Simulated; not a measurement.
# IrLiIn2, PBE: a self-consistent calculation at fixed positions

Program: an electronic-structure code (development build), plane waves with its own PAW datasets. The cell is strained, with displaced atoms. It was generated, and needn't be a real material.

## Input

Lengths are in Å, energies in eV and positions fractional. Keys for the starting density, mixing and convergence are left out.

```yaml
crystal:
  lattice:
    - [0.051314, 3.242439, 3.234869]
    - [3.271701, 0.025171, 3.261013]
    - [3.273944, 3.270826, 0.022928]
  atoms:
    - { symbol: Ir, position: [0.030261, 0.908426, 0.002701] }
    - { symbol: Li, position: [0.459033, 0.502454, 0.560894] }
    - { symbol: In, position: [0.313324, 0.196078, 0.304077] }
    - { symbol: In, position: [0.738759, 0.778964, 0.712954] }
kpoints:
  mp_grid: { grid: [5, 5, 5], shift: [0.5, 0.5, 0.5] }
magnetization:
  spin_polarized: false
scf:
  occupations: { method: fermi_dirac }
  lower_state_search: "off"
hamiltonian:
  pseudopotentials: { kind: paw }
  xc: pbe
basis:
  ecutwfc: 420
```

## Result

- Free energy: -23336.0341 eV per cell, -5834.0085 eV per atom (its zero depends on the PAW datasets)
- Energy extrapolated to zero smearing: -23336.0085 eV per cell
- Valence electrons: 46
- k-points at the start of the run: 63
- Spin: not polarised

Electrons near each atom are the smooth valence density's integral over a sphere (radii in Å: Ir 1.40, Li 1.40, In 1.40). The spheres may overlap, only waves up to 11 Å⁻¹ are summed, and the values aren't ionic charges.

| Atom | Electrons |
|---|---|
| Ir 1 | 16.10 |
| Li 2 | 2.97 |
| In 3 | 11.71 |
| In 4 | 11.70 |

Long-wave Fourier components of the smooth valence density, as its integral over the cell times exp(-iG·r), in electrons:

| h k l | d, Å | Re | Im |
|---|---|---|---|
| 1 1 1 | 3.782 | 13.8 | 4.06 |
| 0 0 1 | 3.747 | 5.07 | 0.87 |
| 0 1 0 | 3.744 | 12.6 | 6.99 |
| 1 0 0 | 3.703 | 5.66 | -2.15 |
| 0 1 1 | 3.247 | -5.24 | 4.55 |
| 1 0 1 | 3.244 | -1.19 | 0.56 |
| 1 1 0 | 3.236 | -4.21 | 5.89 |
| 1 1 2 | 2.314 | 17.7 | -0.22 |
| 1 2 1 | 2.310 | 17.3 | 4.84 |
| 0 1 -1 | 2.292 | 16.9 | 5.76 |
| 2 1 1 | 2.290 | 18.0 | -1.56 |
| 1 -1 0 | 2.276 | 16.1 | -6.76 |
| 1 0 -1 | 2.275 | 19.3 | -1.49 |
| 1 2 2 | 1.974 | -0.59 | 5.46 |

This state isn't known to be the ground state.
